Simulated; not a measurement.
# LiSr2OsO6, PBEsol: a self-consistent calculation at fixed positions

Program: an electronic-structure code (development build), plane waves with its own PAW datasets. The cell is a known structure type with other elements put in, at an estimated volume. It was generated, and needn't be a real material.

## Input

Lengths are in Å, energies in eV and positions fractional. Keys for the starting density, mixing and convergence are left out.

```yaml
crystal:
  lattice:
    - [0.0, 3.98034413, 3.98034413]
    - [3.98034413, 0.0, 3.98034413]
    - [3.98034413, 3.98034413, 0.0]
  atoms:
    - { symbol: Li, position: [0.5, 0.5, 0.5] }
    - { symbol: Sr, position: [0.25, 0.25, 0.25] }
    - { symbol: Sr, position: [0.75, 0.75, 0.75] }
    - { symbol: Os, position: [0.0, 0.0, 0.0] }
    - { symbol: O, position: [0.767, 0.233, 0.233] }
    - { symbol: O, position: [0.233, 0.767, 0.233] }
    - { symbol: O, position: [0.233, 0.767, 0.767] }
    - { symbol: O, position: [0.767, 0.233, 0.767] }
    - { symbol: O, position: [0.233, 0.233, 0.767] }
    - { symbol: O, position: [0.767, 0.767, 0.233] }
kpoints:
  mp_grid: { grid: [4, 4, 4], shift: [0.0, 0.0, 0.0] }
magnetization:
  spin_polarized: false
scf:
  occupations: { method: gaussian, width: 0.0605 }
hamiltonian:
  pseudopotentials: { kind: paw }
  xc: pbesol
basis:
  ecutwfc: 420
```

## Result

- Free energy: -21809.2081 eV per cell, -2180.9208 eV per atom (its zero depends on the PAW datasets)
- Energy extrapolated to zero smearing: -21809.2036 eV per cell
- Valence electrons: 75
- k-points at the start of the run: 8
- Spin: not polarised

Electrons near each atom are the smooth valence density's integral over a sphere (radii in Å: Li 1.40, Sr 1.40, Os 1.40, O 0.95). The spheres may overlap, only waves up to 11 Å⁻¹ are summed, and the values aren't ionic charges.

| Atom | Electrons |
|---|---|
| Li 1 | 3.21 |
| Sr 2 | 7.99 |
| Sr 3 | 7.99 |
| Os 4 | 16.57 |
| O 5 | 5.71 |
| O 6 | 5.71 |
| O 7 | 5.71 |
| O 8 | 5.71 |
| O 9 | 5.71 |
| O 10 | 5.71 |

Long-wave Fourier components of the smooth valence density, as its integral over the cell times exp(-iG·r), in electrons:

| h k l | d, Å | Re | Im |
|---|---|---|---|
| 0 0 1 | 4.596 | 13.0 | 0.00 |
| 0 1 0 | 4.596 | 13.0 | 0.00 |
| 1 0 0 | 4.596 | 13.0 | 0.00 |
| 1 1 1 | 4.596 | 13.0 | 0.00 |
| 0 1 1 | 3.980 | 11.5 | 0.00 |
| 1 0 1 | 3.980 | 11.5 | 0.00 |
| 1 1 0 | 3.980 | 11.5 | 0.00 |
| 1 2 1 | 2.814 | 10.3 | 0.00 |
| 2 1 1 | 2.814 | 10.3 | 0.00 |
| 0 1 -1 | 2.814 | 10.3 | 0.00 |
| 1 0 -1 | 2.814 | 10.3 | 0.00 |
| 1 1 2 | 2.814 | 10.3 | 0.00 |
| 1 -1 0 | 2.814 | 10.3 | 0.00 |
| 0 1 2 | 2.400 | 4.34 | 0.00 |

This state isn't known to be the ground state.
